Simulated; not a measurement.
# Mg2Au6P2, a composed functional: a self-consistent calculation at fixed positions

Program: an electronic-structure code (development build), plane waves with its own PAW datasets. The cell is a known structure type with other elements put in, at an estimated volume. It was generated, and needn't be a real material.

## Input

Lengths are in Å, energies in eV and positions fractional. Keys for the starting density, mixing and convergence are left out.

```yaml
crystal:
  lattice:
    - [5.961464, 0.0, 0.0]
    - [-2.980732, 5.162783, 0.0]
    - [0.0, -3.441852, 6.266175]
  atoms:
    - { symbol: Mg, position: [0.16788, 0.33576, 0.50364] }
    - { symbol: Mg, position: [0.83212, 0.66424, 0.49636] }
    - { symbol: Au, position: [0.41104, 0.15724, 0.24522] }
    - { symbol: Au, position: [0.08798, 0.49902, 0.24522] }
    - { symbol: Au, position: [0.7462, 0.83418, 0.24522] }
    - { symbol: Au, position: [0.58896, 0.84276, 0.75478] }
    - { symbol: Au, position: [0.91202, 0.50098, 0.75478] }
    - { symbol: Au, position: [0.2538, 0.16582, 0.75478] }
    - { symbol: P, position: [0.44516, 0.89032, 0.33548] }
    - { symbol: P, position: [0.55484, 0.10968, 0.66452] }
kpoints:
  mp_grid: { grid: [2, 3, 2], shift: [0, 0, 0] }
magnetization:
  spin_polarized: false
scf:
  occupations: { method: fermi_dirac, width: 0.0386 }
hamiltonian:
  pseudopotentials: { kind: paw }
  xc: { preset: r2scan0, exx: 0.252 }
basis:
  ecutwfc: 500
```

## Result

The hybrid ran on the mesh above. Its free energy and density were then corrected to a 4×4×3 mesh, by adding the change that an r2SCAN run showed between the two meshes.

- Free energy: -84327.1278 eV per cell, -8432.7128 eV per atom (its zero depends on the PAW datasets)
- Valence electrons: 144
- k-points at the start of the run: 8
- Spin: not polarised

Electrons near each atom are the smooth valence density's integral over a sphere (radii in Å: Mg 1.40, Au 1.40, P 1.39). The spheres may overlap, only waves up to 11 Å⁻¹ are summed, and the values aren't ionic charges.

| Atom | Electrons |
|---|---|
| Mg 1 | 9.46 |
| Mg 2 | 9.46 |
| Au 3 | 18.20 |
| Au 4 | 18.21 |
| Au 5 | 18.20 |
| Au 6 | 18.20 |
| Au 7 | 18.21 |
| Au 8 | 18.20 |
| P 9 | 6.88 |
| P 10 | 6.88 |

Long-wave Fourier components of the smooth valence density, as its integral over the cell times exp(-iG·r), in electrons:

| h k l | d, Å | Re | Im |
|---|---|---|---|
| 0 0 1 | 6.266 | -19.1 | 0.00 |
| 1 0 0 | 4.978 | 1.33 | 0.00 |
| 1 -1 0 | 4.978 | 1.35 | 0.00 |
| 0 1 -1 | 4.978 | 1.36 | 0.00 |
| 1 0 -1 | 4.525 | -1.96 | 0.00 |
| 1 -1 1 | 4.525 | -1.99 | 0.00 |
| 0 1 0 | 4.525 | -1.97 | 0.00 |
| 0 1 -2 | 3.475 | -7.74 | 0.00 |
| 1 0 1 | 3.475 | -7.76 | 0.00 |
| 1 -1 -1 | 3.475 | -7.78 | 0.00 |
| 0 0 2 | 3.133 | -60.4 | 0.00 |
| 1 0 -2 | 3.039 | 8.76 | 0.00 |
| 1 -1 2 | 3.039 | 8.79 | 0.00 |
| 0 1 1 | 3.039 | 8.78 | 0.00 |

This state isn't known to be the ground state.
